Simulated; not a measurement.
# LaSi2Co2, PBE with spin-orbit coupling: a self-consistent calculation at fixed positions

Program: an electronic-structure code (development build), plane waves with its own PAW datasets. The cell is strained, with displaced atoms. It was generated, and needn't be a real material.

## Input

Lengths are in Å, energies in eV and positions fractional. Keys for the starting density, mixing and convergence are left out.

```yaml
crystal:
  lattice:
    - [-0.13765, 3.862947, -0.00395]
    - [3.80548, -0.13765, 0.054709]
    - [1.76529, 1.867603, -5.053237]
  atoms:
    - { symbol: La, position: [0.969751, 0.985922, 0.99897] }
    - { symbol: Si, position: [0.445651, 0.353491, 0.235988] }
    - { symbol: Si, position: [0.634319, 0.686226, 0.776373] }
    - { symbol: Co, position: [0.686085, 0.209143, 0.503675], spin: 3, spin_axis: [0.31138, 0.32943, -0.89136] }
    - { symbol: Co, position: [0.204209, 0.651582, 0.517023], spin: 3, spin_axis: [0.31138, 0.32943, -0.89136] }
kpoints:
  mp_grid: { grid: [5, 5, 4], shift: [0.5, 0.5, 0.5] }
magnetization:
  noncollinear: true
  spin_orbit: true
scf:
  occupations: { method: fermi_dirac }
hamiltonian:
  pseudopotentials: { kind: paw_fr }
  xc: pbe
basis:
  ecutwfc: 420
```

## Result

- Free energy: -17780.1299 eV per cell, -3556.0260 eV per atom (its zero depends on the PAW datasets)
- Energy extrapolated to zero smearing: -17780.0558 eV per cell
- Valence electrons: 53
- k-points at the start of the run: 100
- Spin: spinor wavefunctions, with every site's spin moment under 0.01 μB

Electrons near each atom are the smooth valence density's integral over a sphere (radii in Å: La 1.40, Si 1.40, Co 1.39). The spheres may overlap, only waves up to 11 Å⁻¹ are summed, and the values aren't ionic charges.

| Atom | Electrons |
|---|---|
| La 1 | 8.59 |
| Si 2 | 4.22 |
| Si 3 | 4.11 |
| Co 4 | 17.25 |
| Co 5 | 16.97 |

Long-wave Fourier components of the smooth valence density, as its integral over the cell times exp(-iG·r), in electrons:

| h k l | d, Å | Re | Im |
|---|---|---|---|
| 0 0 1 | 5.077 | -22.1 | 2.00 |
| 1 0 1 | 3.605 | 5.77 | 2.49 |
| 1 0 0 | 3.604 | 1.05 | 1.25 |
| 0 1 0 | 3.589 | -0.80 | -1.39 |
| 0 1 1 | 3.525 | 5.73 | 2.42 |
| 1 -1 0 | 2.808 | -18.5 | 2.33 |
| 1 1 1 | 2.613 | -13.4 | -15.2 |
| 0 1 -1 | 2.562 | 8.40 | 2.59 |
| 1 0 2 | 2.544 | 0.39 | -0.41 |
| 1 0 -1 | 2.543 | 3.68 | 0.51 |
| 0 0 2 | 2.539 | 24.2 | -2.80 |
| 0 1 2 | 2.493 | 0.93 | -0.49 |
| 1 -1 1 | 2.479 | 23.7 | -3.05 |
| 1 -1 -1 | 2.436 | 24.9 | -0.41 |

This state isn't known to be the ground state.
